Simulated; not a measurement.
# NiO2Ag2, PBEsol: a self-consistent calculation at fixed positions

Program: an electronic-structure code (development build), plane waves with its own PAW datasets. The cell is strained, with displaced atoms. It was generated, and needn't be a real material.

## Input

Lengths are in Å, energies in eV and positions fractional. Keys for the starting density, mixing and convergence are left out.

```yaml
crystal:
  lattice:
    - [-0.028161, 2.862957, 0.016518]
    - [2.492839, -1.455867, -0.042977]
    - [-0.729883, 1.394102, -7.697976]
  atoms:
    - { symbol: Ni, position: [0.984694, 0.044966, 0.989603] }
    - { symbol: O, position: [0.468139, 0.684402, 0.871052] }
    - { symbol: O, position: [0.586628, 0.395142, 0.137151] }
    - { symbol: Ag, position: [0.772962, 0.278501, 0.629274] }
    - { symbol: Ag, position: [0.198804, 0.735404, 0.347299] }
kpoints:
  mp_grid: { grid: [7, 7, 3], shift: [0.0, 0.5, 0.5] }
magnetization:
  spin_polarized: false
scf:
  occupations: { method: fermi_dirac, width: 0.0198 }
  lower_state_search: "off"
hamiltonian:
  pseudopotentials: { kind: paw }
  xc: pbesol
basis:
  ecutwfc: 420
```

## Result

- Free energy: -21967.2917 eV per cell, -4393.4583 eV per atom (its zero depends on the PAW datasets)
- Energy extrapolated to zero smearing: -21967.2886 eV per cell
- Valence electrons: 68
- k-points at the start of the run: 74
- Spin: not polarised

Electrons near each atom are the smooth valence density's integral over a sphere (radii in Å: Ni 1.38, O 0.95, Ag 1.40). The spheres may overlap, only waves up to 11 Å⁻¹ are summed, and the values aren't ionic charges.

| Atom | Electrons |
|---|---|
| Ni 1 | 18.93 |
| O 2 | 5.74 |
| O 3 | 5.63 |
| Ag 4 | 18.19 |
| Ag 5 | 18.26 |

Long-wave Fourier components of the smooth valence density, as the integral over the cell of the density times exp(-iG·r), in electrons:

| h k l | d, Å | Re | Im |
|---|---|---|---|
| 0 0 1 | 7.715 | 2.34 | -0.74 |
| 0 0 2 | 3.858 | 8.10 | 1.13 |
| 0 0 3 | 2.572 | 25.0 | 7.19 |
| 1 -1 1 | 2.479 | 18.7 | 7.46 |
| 0 1 0 | 2.471 | 4.30 | -2.09 |
| 1 -1 0 | 2.456 | -7.62 | 1.84 |
| 1 0 0 | 2.443 | 10.0 | 2.79 |
| 0 1 -1 | 2.409 | -1.61 | -2.69 |
| 1 0 1 | 2.406 | -9.22 | -0.61 |
| 0 1 1 | 2.301 | 21.5 | -0.08 |
| 1 -1 2 | 2.275 | 8.70 | 7.02 |
| 1 0 -1 | 2.259 | 17.1 | 1.46 |
| 1 -1 -1 | 2.222 | 30.3 | 4.90 |
| 1 0 2 | 2.175 | 30.3 | 5.79 |

This state isn't known to be the ground state. Spin polarisation was switched off, and a magnetic state may lie much lower.
